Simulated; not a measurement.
# Ni4CrH, a composed functional: a self-consistent calculation at fixed positions

Program: an electronic-structure code (development build), plane waves with its own PAW datasets. The cell is a crystal's, with a point defect. It was generated, and needn't be a real material.

## Input

Lengths are in Å, energies in eV and positions fractional. Keys for the starting density, mixing and convergence are left out.

```yaml
crystal:
  lattice:
    - [4.065606, 2.420793, 0.056867]
    - [-1.298345, 2.322315, -0.088486]
    - [0.118304, -0.098018, 4.491086]
  atoms:
    - { symbol: Ni, position: [0.319084, 0.99702, 0.785668] }
    - { symbol: Ni, position: [0.819995, 0.501448, 0.80308] }
    - { symbol: Ni, position: [0.170771, 0.545851, 0.231175] }
    - { symbol: Ni, position: [0.68037, 0.987719, 0.262097] }
    - { symbol: Cr, position: [0.972185, 0.009966, 0.024481] }
    - { symbol: H, position: [0.503244, 0.510869, 0.003808] }
kpoints:
  mp_grid: { grid: [4, 7, 4], shift: [0.5, 0.0, 0.5] }
magnetization:
  spin_polarized: false
scf:
  occupations: { method: fermi_dirac, width: 0.018 }
  lower_state_search: "off"
hamiltonian:
  pseudopotentials: { kind: paw }
  xc: { exchange: r2scan, correlation: pbe }
total_charge: 1
basis:
  ecutwfc: 500
```

## Result

- Free energy: -26784.5350 eV per cell, -4464.0892 eV per atom (its zero depends on the PAW datasets)
- Energy extrapolated to zero smearing: -26784.5331 eV per cell
- Valence electrons: 86
- k-points at the start of the run: 56
- Spin: not polarised

Electrons near each atom are the smooth valence density's integral over a sphere (radii in Å: Ni 1.38, Cr 1.40, H 0.66). The spheres may overlap, only waves up to 11 Å⁻¹ are summed, and the values aren't ionic charges.

| Atom | Electrons |
|---|---|
| Ni 1 | 18.05 |
| Ni 2 | 19.55 |
| Ni 3 | 19.02 |
| Ni 4 | 18.86 |
| Cr 5 | 19.00 |
| H 6 | 0.67 |

Long-wave Fourier components of the smooth valence density, as its integral over the cell times exp(-iG·r), in electrons:

| h k l | d, Å | Re | Im |
|---|---|---|---|
| 1 0 0 | 4.729 | 11.7 | 2.42 |
| 0 0 1 | 4.483 | 21.5 | -2.87 |
| 1 0 1 | 3.295 | 12.2 | -1.75 |
| 1 0 -1 | 3.213 | 9.66 | 2.93 |
| 0 1 0 | 2.655 | 8.52 | 4.48 |
| 2 0 0 | 2.364 | -21.5 | 1.81 |
| 0 1 -1 | 2.353 | -0.14 | 1.33 |
| 1 1 0 | 2.344 | -9.91 | 1.23 |
| 1 -1 0 | 2.288 | -14.3 | -0.12 |
| 0 0 2 | 2.241 | -34.0 | 8.78 |
| 0 1 1 | 2.221 | 7.21 | -1.28 |
| 1 1 -1 | 2.117 | -34.6 | -1.95 |
| 2 0 1 | 2.114 | -30.5 | 4.97 |
| 1 -1 1 | 2.097 | 40.8 | -2.15 |

This state isn't known to be the ground state.
